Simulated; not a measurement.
# Na2Mg2Te6, PBE: a self-consistent calculation at fixed positions

Program: an electronic-structure code (development build), plane waves with its own PAW datasets. The cell is a known structure type with other elements put in, at an estimated volume. It was generated, and needn't be a real material.

## Input

Lengths are in Å, energies in eV and positions fractional. Keys for the starting density, mixing and convergence are left out.

```yaml
crystal:
  lattice:
    - [4.01707, 0.0, 0.0]
    - [2.008535, -6.534808, 0.0]
    - [0.0, 0.0, -9.549012]
  atoms:
    - { symbol: Na, position: [0.7457, 0.5086, 0.75] }
    - { symbol: Na, position: [0.2543, 0.4914, 0.25] }
    - { symbol: Mg, position: [0.0, 0.0, 0.0] }
    - { symbol: Mg, position: [0.0, 0.0, 0.5] }
    - { symbol: Te, position: [0.0842, 0.8316, 0.75] }
    - { symbol: Te, position: [0.9158, 0.1684, 0.25] }
    - { symbol: Te, position: [0.6278, 0.7444, 0.0563] }
    - { symbol: Te, position: [0.3722, 0.2556, 0.5563] }
    - { symbol: Te, position: [0.3722, 0.2556, 0.9437] }
    - { symbol: Te, position: [0.6278, 0.7444, 0.4437] }
kpoints:
  mp_grid: { grid: [5, 3, 2], shift: [0.0, 0.5, 0.0] }
magnetization:
  spin_polarized: false
scf:
  occupations: { method: fermi_dirac }
  lower_state_search: "off"
hamiltonian:
  pseudopotentials: { kind: paw }
  xc: pbe
basis:
  ecutwfc: 420
```

## Result

- Free energy: -48701.7623 eV per cell, -4870.1762 eV per atom (its zero depends on the PAW datasets)
- Energy extrapolated to zero smearing: -48701.6436 eV per cell
- Valence electrons: 134
- k-points at the start of the run: 16
- Spin: not polarised

Electrons near each atom are the smooth valence density's integral over a sphere (radii in Å: Na 1.40, Mg 1.40, Te 1.40). The spheres may overlap, only waves up to 11 Å⁻¹ are summed, and the values aren't ionic charges.

| Atom | Electrons |
|---|---|
| Na 1 | 8.36 |
| Na 2 | 8.36 |
| Mg 3 | 9.42 |
| Mg 4 | 9.42 |
| Te 5 | 14.18 |
| Te 6 | 14.18 |
| Te 7 | 14.12 |
| Te 8 | 14.12 |
| Te 9 | 14.12 |
| Te 10 | 14.12 |

Long-wave Fourier components of the smooth valence density, as its integral over the cell times exp(-iG·r), in electrons:

| h k l | d, Å | Re | Im |
|---|---|---|---|
| 0 1 0 | 6.535 | 13.5 | 0.00 |
| 0 1 1 | 5.393 | -5.64 | 0.00 |
| 0 1 -1 | 5.393 | 5.64 | 0.00 |
| 0 0 2 | 4.774 | 14.5 | 0.00 |
| 0 1 2 | 3.855 | 17.9 | 0.00 |
| 0 1 -2 | 3.855 | 17.9 | 0.00 |
| 1 0 0 | 3.840 | 3.52 | 0.00 |
| 1 1 0 | 3.840 | 3.52 | 0.00 |
| 1 0 1 | 3.563 | 7.46 | 0.00 |
| 1 0 -1 | 3.563 | -7.46 | 0.00 |
| 1 1 1 | 3.563 | -7.46 | 0.00 |
| 1 1 -1 | 3.563 | 7.46 | 0.00 |
| 0 2 0 | 3.267 | -22.2 | 0.00 |
| 0 2 1 | 3.091 | -15.8 | 0.00 |

This state isn't known to be the ground state.
